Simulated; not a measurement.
# Ag2O2Ni, HSE06: a self-consistent calculation at fixed positions

Program: an electronic-structure code (development build), plane waves with its own PAW datasets. The cell is strained, with displaced atoms. It was generated, and needn't be a real material.

## Input

Lengths are in Å, energies in eV and positions fractional. Keys for the starting density, mixing and convergence are left out.

```yaml
crystal:
  lattice:
    - [2.958831, -0.006253, -0.019978]
    - [-1.484831, 2.573827, -0.012674]
    - [-1.536261, 0.787929, 8.10524]
  atoms:
    - { symbol: Ag, position: [0.178199, 0.692463, 0.625899] }
    - { symbol: Ag, position: [0.742779, 0.162575, 0.34792] }
    - { symbol: O, position: [0.395204, 0.603657, 0.117002] }
    - { symbol: O, position: [0.565091, 0.418169, 0.90217] }
    - { symbol: Ni, position: [0.977131, 0.931334, 0.981325], spin: 2.0 }
kpoints:
  mp_grid: { grid: [7, 7, 3], shift: [0, 0, 0] }
magnetization:
  spin_polarized: true
scf:
  occupations: { method: fermi_dirac }
hamiltonian:
  pseudopotentials: { kind: paw }
  xc: hse06
basis:
  ecutwfc: 420
```

## Result

- Free energy: -22154.8403 eV per cell, -4430.9681 eV per atom (its zero depends on the PAW datasets)
- Energy extrapolated to zero smearing: -22154.8269 eV per cell
- Valence electrons: 68
- k-points at the start of the run: 74
- Spin: collinear
- Total spin moment of the cell: about 1.0 μB

Electrons near each atom are the smooth valence density's integral over a sphere (radii in Å: Ag 1.40, O 0.95, Ni 1.38). The spheres may overlap, only waves up to 11 Å⁻¹ are summed, and the values aren't ionic charges. The spin moments are the program's own, from other spheres that don't overlap.

| Atom | Electrons | Spin moment, μB |
|---|---|---|
| Ag 1 | 18.01 | 0.00 |
| Ag 2 | 18.01 | -0.01 |
| O 3 | 5.62 | -0.01 |
| O 4 | 5.98 | -0.01 |
| Ni 5 | 19.38 | 0.86 |

Long-wave Fourier components of the smooth valence density, as the integral over the cell of the density times exp(-iG·r), in electrons:

| h k l | d, Å | Re | Im |
|---|---|---|---|
| 0 0 1 | 8.101 | 3.20 | -0.44 |
| 0 0 2 | 4.051 | 11.8 | 2.37 |
| 0 0 3 | 2.700 | 27.8 | 9.94 |
| 0 1 0 | 2.561 | 6.48 | 6.52 |
| 1 -1 -1 | 2.556 | 17.9 | -7.80 |
| 1 0 0 | 2.540 | 9.79 | 2.07 |
| 1 0 -1 | 2.515 | -9.41 | -3.31 |
| 1 -1 0 | 2.512 | -5.38 | 1.46 |
| 0 1 1 | 2.506 | -7.35 | -2.59 |
| 0 1 -1 | 2.382 | 17.4 | 9.08 |
| 1 -1 -2 | 2.369 | 13.4 | -11.1 |
| 1 0 1 | 2.341 | 16.1 | 6.64 |
| 1 0 -2 | 2.284 | 32.0 | 1.07 |
| 1 -1 1 | 2.269 | 33.9 | -3.18 |

This state isn't known to be the ground state.
